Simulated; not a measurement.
# K4Sb4Ni2, PBE: a self-consistent calculation at fixed positions

Program: an electronic-structure code (development build), plane waves with its own PAW datasets. The cell is a known structure type with other elements put in, then strained and with its atoms displaced. It was generated, and needn't be a real material.

## Input

Lengths are in Å, energies in eV and positions fractional. Keys for the starting density, mixing and convergence are left out.

```yaml
crystal:
  lattice:
    - [7.062791, -0.125651, 0.010056]
    - [3.663266, -6.923365, 0.17737]
    - [-0.008745, 0.142805, -5.967801]
  atoms:
    - { symbol: K, position: [0.389295, 0.197462, 0.752575] }
    - { symbol: K, position: [0.604607, 0.791234, 0.247543] }
    - { symbol: K, position: [0.822853, 0.40464, 0.749247] }
    - { symbol: K, position: [0.238551, 0.575647, 0.279497] }
    - { symbol: Sb, position: [0.278908, 0.798281, 0.779518] }
    - { symbol: Sb, position: [0.727624, 0.229237, 0.220723] }
    - { symbol: Sb, position: [0.074896, 0.209983, 0.246923] }
    - { symbol: Sb, position: [0.873877, 0.830808, 0.760695] }
    - { symbol: Ni, position: [0.0, 0.020485, 0.013365] }
    - { symbol: Ni, position: [0.006533, 0.992189, 0.483752] }
kpoints:
  mp_grid: { grid: [3, 3, 3], shift: [0.0, 0.0, 0.5] }
magnetization:
  spin_polarized: false
scf:
  occupations: { method: cold, width: 0.1276 }
  lower_state_search: "off"
hamiltonian:
  pseudopotentials: { kind: paw }
  xc: pbe
basis:
  ecutwfc: 420
```

## Result

- Free energy: -43769.2734 eV per cell, -4376.9273 eV per atom (its zero depends on the PAW datasets)
- Energy extrapolated to zero smearing: -43769.2734 eV per cell
- Valence electrons: 132
- k-points at the start of the run: 14
- Spin: not polarised

Electrons near each atom are the smooth valence density's integral over a sphere (radii in Å: K 1.40, Sb 1.40, Ni 1.38). The spheres may overlap, only waves up to 11 Å⁻¹ are summed, and the values aren't ionic charges.

| Atom | Electrons |
|---|---|
| K 1 | 7.83 |
| K 2 | 7.83 |
| K 3 | 7.88 |
| K 4 | 7.88 |
| Sb 5 | 13.31 |
| Sb 6 | 13.62 |
| Sb 7 | 13.58 |
| Sb 8 | 13.24 |
| Ni 9 | 18.46 |
| Ni 10 | 17.73 |

Long-wave Fourier components of the smooth valence density, as its integral over the cell times exp(-iG·r), in electrons:

| h k l | d, Å | Re | Im |
|---|---|---|---|
| 0 1 0 | 6.851 | 40.6 | -3.75 |
| 1 1 0 | 6.372 | 42.9 | -6.05 |
| 1 0 0 | 6.183 | 42.3 | 1.78 |
| 0 0 1 | 5.962 | 4.67 | -3.00 |
| 0 1 -1 | 4.611 | 27.0 | -5.51 |
| 1 1 -1 | 4.407 | 11.8 | 3.42 |
| 0 1 1 | 4.392 | -21.6 | -0.47 |
| 1 0 1 | 4.337 | 4.40 | -0.71 |
| 1 1 1 | 4.302 | -5.98 | -9.58 |
| 1 0 -1 | 4.248 | -4.70 | 5.16 |
| 1 2 0 | 3.901 | 15.1 | -2.38 |
| 1 -1 0 | 3.772 | 22.0 | 6.38 |
| 2 1 0 | 3.530 | 25.5 | -6.90 |
| 0 2 0 | 3.425 | -7.02 | 4.36 |

This state isn't known to be the ground state.
